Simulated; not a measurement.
# As2EuOs2, PBE: a self-consistent calculation at fixed positions

Program: an electronic-structure code (development build), plane waves with its own PAW datasets. The cell is a known structure type with other elements put in, then strained and with its atoms displaced. It was generated, and needn't be a real material.

## Input

Lengths are in Å, energies in eV and positions fractional. Keys for the starting density, mixing and convergence are left out.

```yaml
crystal:
  lattice:
    - [2.122756, 3.754458, 0.154788]
    - [-2.087797, 3.734275, 0.06757]
    - [0.146992, 0.21636, 7.131029]
  atoms:
    - { symbol: As, position: [0.296238, 0.319251, 0.245905] }
    - { symbol: As, position: [0.668332, 0.678929, 0.74575] }
    - { symbol: Eu, position: [0.004069, 0.002277, 0.00258] }
    - { symbol: Os, position: [0.320766, 0.330235, 0.612395] }
    - { symbol: Os, position: [0.668629, 0.647253, 0.380517] }
kpoints:
  mp_grid: { grid: [5, 5, 3], shift: [0.0, 0.5, 0.0] }
magnetization:
  spin_polarized: false
scf:
  occupations: { method: fermi_dirac }
  lower_state_search: "off"
hamiltonian:
  pseudopotentials: { kind: paw }
  xc: pbe
basis:
  ecutwfc: 420
```

## Result

- Free energy: -41241.2160 eV per cell, -8248.2432 eV per atom (its zero depends on the PAW datasets)
- Energy extrapolated to zero smearing: -41240.7393 eV per cell
- Valence electrons: 79
- k-points at the start of the run: 38
- Spin: not polarised

Electrons near each atom are the smooth valence density's integral over a sphere (radii in Å: As 1.40, Eu 1.40, Os 1.40). The spheres may overlap, only waves up to 11 Å⁻¹ are summed, and the values aren't ionic charges.

| Atom | Electrons |
|---|---|
| As 1 | 14.27 |
| As 2 | 14.24 |
| Eu 3 | 14.73 |
| Os 4 | 14.61 |
| Os 5 | 14.63 |

Long-wave Fourier components of the smooth valence density, as its integral over the cell times exp(-iG·r), in electrons:

| h k l | d, Å | Re | Im |
|---|---|---|---|
| 0 0 1 | 7.117 | -6.46 | -0.72 |
| 1 1 0 | 3.739 | -14.4 | -3.37 |
| 1 0 0 | 3.679 | -7.43 | -1.61 |
| 0 1 0 | 3.655 | -10.1 | -1.06 |
| 0 0 2 | 3.558 | -8.79 | -1.42 |
| 1 1 1 | 3.395 | 22.3 | 1.15 |
| 1 0 1 | 3.359 | 9.71 | -2.14 |
| 0 1 -1 | 3.260 | 26.3 | -0.53 |
| 0 1 1 | 3.243 | 9.91 | 0.83 |
| 1 1 -1 | 3.232 | 13.0 | -0.17 |
| 1 0 -1 | 3.185 | 24.2 | 1.47 |
| 1 1 2 | 2.658 | 33.2 | 3.34 |
| 1 0 2 | 2.645 | 1.00 | -0.46 |
| 0 1 -2 | 2.558 | 27.4 | 0.12 |

This state isn't known to be the ground state.
